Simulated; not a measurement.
# CuY, HSE06: a self-consistent calculation at fixed positions

Program: an electronic-structure code (development build), plane waves with its own PAW datasets. The cell is a crystal's, with a point defect. It was generated, and needn't be a real material.

## Input

Lengths are in Å, energies in eV and positions fractional. Keys for the starting density, mixing and convergence are left out.

```yaml
crystal:
  lattice:
    - [3.501415, -0.025708, 0.042528]
    - [-0.025708, 3.418304, 0.039118]
    - [0.042528, 0.039118, 3.457901]
  atoms:
    - { symbol: Cu, position: [0.040859, 0.07251, 0.986855] }
    - { symbol: "Y", position: [0.442975, 0.555229, 0.549617] }
kpoints:
  mp_grid: { grid: [3, 3, 3], shift: [0, 0, 0] }
magnetization:
  spin_polarized: false
scf:
  occupations: { method: fermi_dirac, width: 0.0485 }
hamiltonian:
  pseudopotentials: { kind: paw }
  xc: hse06
basis:
  ecutwfc: 420
```

## Result

The hybrid ran on the mesh above. Its free energy and density were then corrected to a 5×5×5 mesh, by adding the change that a PBE run showed between the two meshes.

- Free energy: -10475.3299 eV per cell, -5237.6649 eV per atom (its zero depends on the PAW datasets)
- Valence electrons: 30
- k-points at the start of the run: 14
- Spin: not polarised

Electrons near each atom are the smooth valence density's integral over a sphere (radii in Å: Cu 1.40, Y 1.40). The spheres may overlap, only waves up to 11 Å⁻¹ are summed, and the values aren't ionic charges.

| Atom | Electrons |
|---|---|
| Cu 1 | 18.58 |
| Y 2 | 8.93 |

Long-wave Fourier components of the smooth valence density, as its integral over the cell times exp(-iG·r), in electrons:

| h k l | d, Å | Re | Im |
|---|---|---|---|
| 1 0 0 | 3.500 | 9.34 | -6.15 |
| 0 0 1 | 3.456 | 9.73 | 3.16 |
| 0 1 0 | 3.417 | 8.28 | -4.78 |
| 1 0 1 | 2.490 | 17.1 | -2.11 |
| 1 -1 0 | 2.464 | 16.0 | 5.20 |
| 0 1 1 | 2.459 | 15.4 | -7.23 |
| 1 0 -1 | 2.430 | 15.3 | -1.96 |
| 1 1 0 | 2.427 | 13.8 | -8.49 |
| 0 1 -1 | 2.403 | 15.0 | -6.80 |
| 1 1 1 | 2.018 | 6.39 | -5.84 |
| 1 -1 1 | 2.007 | 8.23 | 2.04 |
| 1 -1 -1 | 2.006 | 9.72 | -1.21 |
| 1 1 -1 | 1.956 | 5.13 | -8.83 |
| 2 0 0 | 1.750 | 10.4 | -3.66 |

This state isn't known to be the ground state.
